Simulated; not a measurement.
# Ge4Pt4Se4, PBE: a self-consistent calculation at fixed positions

Program: an electronic-structure code (development build), plane waves with its own PAW datasets. The cell is disordered. It was generated, and needn't be a real material.

## Input

Lengths are in Å, energies in eV and positions fractional. Keys for the starting density, mixing and convergence are left out.

```yaml
crystal:
  lattice:
    - [5.958699, -0.298919, -0.039162]
    - [0.273476, 6.818425, -0.099625]
    - [-0.091506, 0.344413, 6.05812]
  atoms:
    - { symbol: Ge, position: [0.928318, 0.357187, 0.59295] }
    - { symbol: Ge, position: [0.704487, 0.494714, 0.230202] }
    - { symbol: Ge, position: [0.923872, 0.825619, 0.313921] }
    - { symbol: Ge, position: [0.660031, 0.113833, 0.142852] }
    - { symbol: Pt, position: [0.378187, 0.785772, 0.100729] }
    - { symbol: Pt, position: [0.650612, 0.829379, 0.691825] }
    - { symbol: Pt, position: [0.109411, 0.429195, 0.013036] }
    - { symbol: Pt, position: [0.240296, 0.125258, 0.339974] }
    - { symbol: Se, position: [0.552223, 0.438073, 0.820647] }
    - { symbol: Se, position: [0.11314, 0.755805, 0.716308] }
    - { symbol: Se, position: [0.319039, 0.10048, 0.796642] }
    - { symbol: Se, position: [0.316746, 0.513832, 0.44681] }
kpoints:
  mp_grid: { grid: [3, 3, 3], shift: [0.5, 0.0, 0.0] }
magnetization:
  spin_polarized: false
scf:
  occupations: { method: fermi_dirac }
  lower_state_search: "off"
hamiltonian:
  pseudopotentials: { kind: paw }
  xc: pbe
basis:
  ecutwfc: 420
```

## Result

- Free energy: -89144.2048 eV per cell, -7428.6837 eV per atom (its zero depends on the PAW datasets)
- Energy extrapolated to zero smearing: -89144.0797 eV per cell
- Valence electrons: 192
- k-points at the start of the run: 14
- Spin: not polarised

Electrons near each atom are the smooth valence density's integral over a sphere (radii in Å: Ge 1.40, Pt 1.40, Se 1.40). The spheres may overlap, only waves up to 11 Å⁻¹ are summed, and the values aren't ionic charges.

| Atom | Electrons |
|---|---|
| Ge 1 | 12.66 |
| Ge 2 | 12.86 |
| Ge 3 | 12.71 |
| Ge 4 | 12.64 |
| Pt 5 | 16.77 |
| Pt 6 | 16.68 |
| Pt 7 | 16.74 |
| Pt 8 | 16.74 |
| Se 9 | 14.95 |
| Se 10 | 14.90 |
| Se 11 | 14.86 |
| Se 12 | 14.96 |

Long-wave Fourier components of the smooth valence density, as the integral over the cell of the density times exp(-iG·r), in electrons:

| h k l | d, Å | Re | Im |
|---|---|---|---|
| 0 1 0 | 6.819 | -12.8 | 5.86 |
| 0 0 1 | 6.062 | 2.17 | -0.10 |
| 1 0 0 | 5.964 | -9.79 | -20.7 |
| 0 1 1 | 4.626 | -5.11 | -6.73 |
| 1 -1 0 | 4.509 | -1.61 | -4.84 |
| 1 1 0 | 4.470 | -10.3 | -4.90 |
| 0 1 -1 | 4.440 | 4.84 | -0.31 |
| 1 0 -1 | 4.303 | -18.8 | 3.28 |
| 1 0 1 | 4.201 | -11.7 | -4.50 |
| 1 -1 -1 | 3.700 | -22.7 | 3.32 |
| 1 1 1 | 3.613 | 0.88 | -9.84 |
| 1 1 -1 | 3.582 | -0.46 | 2.83 |
| 1 -1 1 | 3.542 | -16.7 | -1.32 |
| 0 2 0 | 3.409 | 5.27 | 17.6 |

This state isn't known to be the ground state.
